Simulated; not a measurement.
# Co5Gd, PBE: a self-consistent calculation at fixed positions

Program: an electronic-structure code (development build), plane waves with its own PAW datasets. The cell matches entry 1540134 of the Crystallography Open Database, at 1.015 times its volume per atom.

## Input

Lengths are in Å, energies in eV and positions fractional. Keys for the starting density, mixing and convergence are left out.

```yaml
crystal:
  lattice:
    - [2.493551, 4.318952, 0.0]
    - [-2.493551, 4.318952, 0.0]
    - [0.0, 0.0, 3.992294]
  atoms:
    - { symbol: Co, position: [0.5, 0.5, 0.5] }
    - { symbol: Co, position: [0.5, 0.0, 0.5] }
    - { symbol: Co, position: [0.0, 0.5, 0.5] }
    - { symbol: Co, position: [0.3333, 0.3334, 0.0] }
    - { symbol: Co, position: [0.6666, 0.6667, 0.0] }
    - { symbol: Gd, position: [0.0, 0.0, 0.0] }
kpoints:
  mp_grid: { grid: [4, 4, 5], shift: [0.0, 0.0, 0.5] }
magnetization:
  spin_polarized: false
scf:
  occupations: { method: fermi_dirac }
  lower_state_search: "off"
hamiltonian:
  pseudopotentials: { kind: paw }
  xc: pbe
basis:
  ecutwfc: 420
```

## Result

- Free energy: -34955.7102 eV per cell, -5825.9517 eV per atom (its zero depends on the PAW datasets)
- Energy extrapolated to zero smearing: -34955.1393 eV per cell
- Valence electrons: 103
- k-points at the start of the run: 21
- Spin: not polarised

Electrons near each atom are the smooth valence density's integral over a sphere (radii in Å: Co 1.39, Gd 1.40). The spheres may overlap, only waves up to 11 Å⁻¹ are summed, and the values aren't ionic charges.

| Atom | Electrons |
|---|---|
| Co 1 | 16.83 |
| Co 2 | 16.82 |
| Co 3 | 16.82 |
| Co 4 | 16.80 |
| Co 5 | 16.80 |
| Gd 6 | 15.93 |

Long-wave Fourier components of the smooth valence density, as its integral over the cell times exp(-iG·r), in electrons:

| h k l | d, Å | Re | Im |
|---|---|---|---|
| 0 1 0 | 4.319 | -15.6 | 0.00 |
| 1 0 0 | 4.319 | -15.6 | 0.00 |
| 1 1 0 | 4.319 | -15.6 | 0.00 |
| 0 0 1 | 3.992 | -1.26 | 0.00 |
| 0 1 1 | 2.932 | 10.3 | 0.00 |
| 0 1 -1 | 2.932 | 10.3 | 0.00 |
| 1 0 1 | 2.932 | 10.3 | 0.00 |
| 1 0 -1 | 2.932 | 10.3 | 0.00 |
| 1 1 1 | 2.932 | 10.3 | 0.00 |
| 1 1 -1 | 2.932 | 10.3 | 0.00 |
| 1 -1 0 | 2.494 | 20.0 | 0.01 |
| 1 2 0 | 2.494 | 20.0 | -0.01 |
| 2 1 0 | 2.494 | 20.0 | 0.01 |
| 0 2 0 | 2.159 | 27.6 | 0.01 |

This state isn't known to be the ground state.
